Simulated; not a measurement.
# Ga2CaAl2, r2SCAN: a self-consistent calculation at fixed positions

Program: an electronic-structure code (development build), plane waves with its own PAW datasets. The cell is disordered. It was generated, and needn't be a real material.

## Input

Lengths are in Å, energies in eV and positions fractional. Keys for the starting density, mixing and convergence are left out.

```yaml
crystal:
  lattice:
    - [3.836653, -0.11638, -0.493991]
    - [1.286553, 5.337935, 0.683698]
    - [0.109753, 0.4222, 5.36724]
  atoms:
    - { symbol: Ga, position: [0.075447, 0.091174, 0.452112] }
    - { symbol: Ga, position: [0.18048, 0.587271, 0.047955] }
    - { symbol: Ca, position: [0.733168, 0.641985, 0.460253] }
    - { symbol: Al, position: [0.352716, 0.007395, 0.968257] }
    - { symbol: Al, position: [0.757138, 0.30782, 0.973402] }
kpoints:
  mp_grid: { grid: [5, 4, 4], shift: [0.5, 0.0, 0.5] }
magnetization:
  spin_polarized: false
scf:
  occupations: { method: fermi_dirac }
  lower_state_search: "off"
hamiltonian:
  pseudopotentials: { kind: paw }
  xc: r2scan
basis:
  ecutwfc: 500
```

## Result

- Free energy: -10482.4695 eV per cell, -2096.4939 eV per atom (its zero depends on the PAW datasets)
- Energy extrapolated to zero smearing: -10482.4344 eV per cell
- Valence electrons: 42
- k-points at the start of the run: 40
- Spin: not polarised

Electrons near each atom are the smooth valence density's integral over a sphere (radii in Å: Ga 1.40, Ca 1.40, Al 1.40). The spheres may overlap, only waves up to 11 Å⁻¹ are summed, and the values aren't ionic charges.

| Atom | Electrons |
|---|---|
| Ga 1 | 11.86 |
| Ga 2 | 12.11 |
| Ca 3 | 8.47 |
| Al 4 | 2.07 |
| Al 5 | 2.23 |

Long-wave Fourier components of the smooth valence density, as the integral over the cell of the density times exp(-iG·r), in electrons:

| h k l | d, Å | Re | Im |
|---|---|---|---|
| 0 1 0 | 5.292 | -3.97 | 4.10 |
| 0 0 1 | 5.210 | -4.05 | -8.04 |
| 0 1 1 | 4.229 | -10.5 | 5.50 |
| 1 0 0 | 3.758 | 12.1 | -7.07 |
| 1 1 0 | 3.429 | 1.83 | -4.01 |
| 0 1 -1 | 3.349 | -12.7 | 3.36 |
| 1 0 -1 | 3.296 | -1.62 | -6.11 |
| 1 1 1 | 2.876 | 0.00 | 18.3 |
| 1 1 -1 | 2.853 | 1.02 | 19.6 |
| 1 0 1 | 2.848 | -5.82 | -12.1 |
| 1 -1 0 | 2.795 | 5.26 | 2.47 |
| 1 -1 -1 | 2.746 | -20.7 | 7.68 |
| 0 2 0 | 2.646 | 6.27 | -19.9 |
| 0 2 1 | 2.614 | -4.25 | 2.98 |

This state isn't known to be the ground state.
